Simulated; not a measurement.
# Li2Mn4O8P4H12, r2SCAN +U: a self-consistent calculation at fixed positions

Program: an electronic-structure code (development build), plane waves with its own PAW datasets. The cell is a stack of two films. It was generated, and needn't be a real material.

## Input

Lengths are in Å, energies in eV and positions fractional. Keys for the starting density, mixing and convergence are left out.

```yaml
crystal:
  lattice:
    - [6.224374, -0.038844, -0.176285]
    - [0.054933, -8.479221, -0.309444]
    - [-0.229243, 0.284543, 7.598057]
  atoms:
    - { symbol: Li, position: [0.018228, 0.119997, 0.272628] }
    - { symbol: Li, position: [0.527468, 0.866458, 0.282771] }
    - { symbol: Mn, position: [0.76921, 0.490923, 0.266073] }
    - { symbol: Mn, position: [0.026357, 0.742657, 0.097919] }
    - { symbol: Mn, position: [0.52715, 0.243786, 0.095379] }
    - { symbol: Mn, position: [0.270416, 0.486895, 0.271991] }
    - { symbol: O, position: [0.299932, 0.246987, 0.281573] }
    - { symbol: O, position: [0.524754, 0.003339, 0.077156] }
    - { symbol: O, position: [0.018407, 0.974459, 0.06822] }
    - { symbol: O, position: [0.803145, 0.728845, 0.275982] }
    - { symbol: O, position: [0.522499, 0.479519, 0.119323] }
    - { symbol: O, position: [0.245761, 0.729208, 0.273453] }
    - { symbol: O, position: [0.752913, 0.252348, 0.278693] }
    - { symbol: O, position: [0.022611, 0.511961, 0.116922] }
    - { symbol: P, position: [0.171058, 0.173458, 0.433654] }
    - { symbol: P, position: [0.16674, 0.668905, 0.433381] }
    - { symbol: P, position: [0.670986, 0.417589, 0.728185] }
    - { symbol: P, position: [0.656145, 0.916347, 0.722077] }
    - { symbol: H, position: [0.09931, 0.17614, 0.722665] }
    - { symbol: H, position: [0.915346, 0.510433, 0.541051] }
    - { symbol: H, position: [0.724816, 0.166908, 0.723607] }
    - { symbol: H, position: [0.920391, 0.828823, 0.915643] }
    - { symbol: H, position: [0.911863, 0.760617, 0.839906] }
    - { symbol: H, position: [0.423877, 0.756583, 0.61645] }
    - { symbol: H, position: [0.913908, 0.568817, 0.61809] }
    - { symbol: H, position: [0.416775, 0.571282, 0.844036] }
    - { symbol: H, position: [0.245473, 0.17459, 0.731775] }
    - { symbol: H, position: [0.422306, 0.506695, 0.919875] }
    - { symbol: H, position: [0.599006, 0.172682, 0.72912] }
    - { symbol: H, position: [0.416694, 0.821567, 0.539118] }
kpoints:
  mp_grid: { grid: [3, 2, 3], shift: [0.0, 0.5, 0.5] }
magnetization:
  spin_polarized: false
scf:
  occupations: { method: fermi_dirac, width: 0.0549 }
  lower_state_search: "off"
hamiltonian:
  pseudopotentials: { kind: paw }
  xc: r2scan
  hubbard:
    projectors: all-electron-ortho-atomic
    sites: [{ species: Mn, l: d, u_eff: 5.58 }]
basis:
  ecutwfc: 500
```

## Result

- Free energy: -23758.0877 eV per cell, -791.9363 eV per atom (its zero depends on the PAW datasets)
- Energy extrapolated to zero smearing: -23758.0203 eV per cell
- Valence electrons: 146
- k-points at the start of the run: 9
- Spin: not polarised

Electrons near each atom are the smooth valence density's integral over a sphere (radii in Å: Li 1.40, Mn 1.40, O 0.95, P 1.39, H 0.66). The spheres may overlap, only waves up to 11 Å⁻¹ are summed, and the values aren't ionic charges.

| Atom | Electrons |
|---|---|
| Li 1 | 4.34 |
| Li 2 | 2.86 |
| Mn 3 | 14.70 |
| Mn 4 | 14.91 |
| Mn 5 | 14.49 |
| Mn 6 | 15.21 |
| O 7 | 5.83 |
| O 8 | 5.43 |
| O 9 | 5.51 |
| O 10 | 5.59 |
| O 11 | 5.75 |
| O 12 | 6.08 |
| O 13 | 5.61 |
| O 14 | 5.70 |
| P 15 | 5.56 |
| P 16 | 6.33 |
| P 17 | 3.89 |
| P 18 | 3.86 |
| H 19 | 0.64 |
| H 20 | 0.81 |
| H 21 | 0.73 |
| H 22 | 0.80 |
| H 23 | 0.77 |
| H 24 | 0.69 |
| H 25 | 0.78 |
| H 26 | 0.73 |
| H 27 | 0.65 |
| H 28 | 0.71 |
| H 29 | 0.73 |
| H 30 | 0.72 |

Eigenvalues of the Hubbard occupation matrices (for one spin):

- Mn 3 3d: 0.11 0.18 0.32 0.99 0.99
- Mn 4 3d: 0.11 0.21 0.35 0.98 0.99
- Mn 5 3d: 0.09 0.14 0.41 0.98 0.99
- Mn 6 3d: 0.12 0.16 0.60 0.95 0.98

Long-wave Fourier components of the smooth valence density, as its integral over the cell times exp(-iG·r), in electrons:

| h k l | d, Å | Re | Im |
|---|---|---|---|
| 0 1 0 | 8.461 | -26.7 | -0.35 |
| 0 0 1 | 7.573 | 23.7 | -71.7 |
| 1 0 0 | 6.216 | 0.15 | 0.60 |
| 0 1 -1 | 5.861 | 5.61 | -25.9 |
| 0 1 1 | 5.448 | 3.64 | 27.6 |
| 1 1 0 | 5.032 | 2.74 | 27.5 |
| 1 -1 0 | 4.987 | -5.60 | -26.9 |
| 1 0 -1 | 4.947 | 5.55 | 10.1 |
| 1 0 1 | 4.674 | -9.16 | -0.02 |
| 1 1 -1 | 4.378 | -10.3 | 25.2 |
| 0 2 0 | 4.231 | -1.55 | -1.66 |
| 1 -1 -1 | 4.171 | 13.4 | -24.5 |
| 1 -1 1 | 4.159 | -15.5 | -17.7 |
| 1 1 1 | 4.027 | 19.5 | 21.5 |

This state isn't known to be the ground state.
